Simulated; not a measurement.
# Pb2SrIn2, r2SCAN: a self-consistent calculation at fixed positions

Program: an electronic-structure code (development build), plane waves with its own PAW datasets. The cell is a known structure type with other elements put in, at an estimated volume. It was generated, and needn't be a real material.

## Input

Lengths are in Å, energies in eV and positions fractional. Keys for the starting density, mixing and convergence are left out.

```yaml
crystal:
  lattice:
    - [0.0, 4.760646, 0.0]
    - [4.760646, 0.0, 0.0]
    - [2.380323, 2.380323, -5.972155]
  atoms:
    - { symbol: Pb, position: [0.378, 0.378, 0.244] }
    - { symbol: Pb, position: [0.622, 0.622, 0.756] }
    - { symbol: Sr, position: [0.0, 0.0, 0.0] }
    - { symbol: In, position: [0.75, 0.25, 0.5] }
    - { symbol: In, position: [0.25, 0.75, 0.5] }
kpoints:
  mp_grid: { grid: [4, 4, 3], shift: [0.0, 0.0, 0.0] }
magnetization:
  spin_polarized: false
scf:
  occupations: { method: fermi_dirac }
  lower_state_search: "off"
hamiltonian:
  pseudopotentials: { kind: paw }
  xc: r2scan
basis:
  ecutwfc: 500
```

## Result

- Free energy: -38620.6418 eV per cell, -7724.1284 eV per atom (its zero depends on the PAW datasets)
- Energy extrapolated to zero smearing: -38620.6059 eV per cell
- Valence electrons: 64
- k-points at the start of the run: 17
- Spin: not polarised

Electrons near each atom are the smooth valence density's integral over a sphere (radii in Å: Pb 1.40, Sr 1.40, In 1.40). The spheres may overlap, only waves up to 11 Å⁻¹ are summed, and the values aren't ionic charges.

| Atom | Electrons |
|---|---|
| Pb 1 | 12.31 |
| Pb 2 | 12.31 |
| Sr 3 | 7.98 |
| In 4 | 11.61 |
| In 5 | 11.61 |

Long-wave Fourier components of the smooth valence density, as its integral over the cell times exp(-iG·r), in electrons:

| h k l | d, Å | Re | Im |
|---|---|---|---|
| 0 0 1 | 5.972 | -13.5 | 0.00 |
| 0 1 0 | 4.422 | -8.26 | 0.00 |
| 0 1 1 | 4.422 | -8.27 | 0.00 |
| 1 0 0 | 4.422 | -8.26 | 0.00 |
| 1 0 1 | 4.422 | -8.27 | 0.00 |
| 1 1 1 | 3.366 | 5.32 | 0.00 |
| 1 -1 0 | 3.366 | 5.31 | 0.00 |
| 0 1 2 | 3.054 | 14.8 | 0.00 |
| 0 1 -1 | 3.054 | 14.8 | 0.00 |
| 1 0 2 | 3.054 | 14.8 | 0.00 |
| 1 0 -1 | 3.054 | 14.8 | 0.00 |
| 0 0 2 | 2.986 | 4.56 | 0.00 |
| 1 1 0 | 2.933 | 19.8 | 0.00 |
| 1 1 2 | 2.933 | 19.8 | 0.00 |

This state isn't known to be the ground state.
